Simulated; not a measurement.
# ClBr2O2H4, a composed functional: a self-consistent calculation at fixed positions

Program: an electronic-structure code (development build), plane waves with its own PAW datasets. The cell is a known structure type with other elements put in, at an estimated volume. It was generated, and needn't be a real material.

## Input

Lengths are in Å, energies in eV and positions fractional. Keys for the starting density, mixing and convergence are left out.

```yaml
crystal:
  lattice:
    - [3.884738, 4.48393, 0.0]
    - [3.884738, -4.48393, 0.0]
    - [0.569686, 0.0, -3.775788]
  atoms:
    - { symbol: Cl, position: [0.0, 0.0, 0.0] }
    - { symbol: Br, position: [0.23723, 0.23723, 0.4412] }
    - { symbol: Br, position: [0.76277, 0.76277, 0.5588] }
    - { symbol: O, position: [0.2342, 0.7658, 0.0] }
    - { symbol: O, position: [0.7658, 0.2342, 0.0] }
    - { symbol: H, position: [0.40955, 0.80195, 0.977] }
    - { symbol: H, position: [0.19805, 0.59045, 0.023] }
    - { symbol: H, position: [0.59045, 0.19805, 0.023] }
    - { symbol: H, position: [0.80195, 0.40955, 0.977] }
kpoints:
  mp_grid: { grid: [2, 2, 4], shift: [0, 0, 0] }
magnetization:
  spin_polarized: false
scf:
  occupations: { method: methfessel_paxton, width: 0.0101 }
hamiltonian:
  pseudopotentials: { kind: paw }
  xc:
    exchange: hjs_pbesol
    correlation: pbesol
    exx: { coeff: 0.235, omega: 0.248 }
basis:
  ecutwfc: 420
```

## Result

The hybrid ran on the mesh above. Its free energy and density were then corrected to a 3×3×5 mesh, by adding the change that a PBEsol run showed between the two meshes.

- Free energy: -7750.8494 eV per cell, -861.2055 eV per atom (its zero depends on the PAW datasets)
- Valence electrons: 37
- k-points at the start of the run: 9
- Spin: not polarised

Electrons near each atom are the smooth valence density's integral over a sphere (radii in Å: Cl 1.28, Br 1.40, O 0.95, H 0.66). The spheres may overlap, only waves up to 11 Å⁻¹ are summed, and the values aren't ionic charges.

| Atom | Electrons |
|---|---|
| Cl 1 | 6.04 |
| Br 2 | 5.97 |
| Br 3 | 5.97 |
| O 4 | 5.89 |
| O 5 | 5.89 |
| H 6 | 0.89 |
| H 7 | 0.89 |
| H 8 | 0.89 |
| H 9 | 0.89 |

Long-wave Fourier components of the smooth valence density, as its integral over the cell times exp(-iG·r), in electrons:

| h k l | d, Å | Re | Im |
|---|---|---|---|
| 0 1 0 | 5.834 | 6.84 | 0.00 |
| 1 0 0 | 5.834 | 6.84 | 0.00 |
| 1 -1 0 | 4.484 | 1.78 | 0.00 |
| 1 1 0 | 3.841 | 7.22 | 0.00 |
| 0 0 1 | 3.776 | 9.01 | 0.00 |
| 0 1 1 | 3.348 | 1.19 | 0.00 |
| 1 0 1 | 3.348 | 1.19 | 0.00 |
| 0 1 -1 | 3.018 | 5.45 | 0.00 |
| 1 0 -1 | 3.018 | 5.45 | 0.00 |
| 1 1 1 | 2.919 | 17.2 | 0.00 |
| 0 2 0 | 2.917 | -11.2 | 0.00 |
| 2 0 0 | 2.917 | -11.2 | 0.00 |
| 1 -1 1 | 2.888 | -11.6 | 0.00 |
| 1 -1 -1 | 2.888 | -11.6 | 0.00 |

This state isn't known to be the ground state.
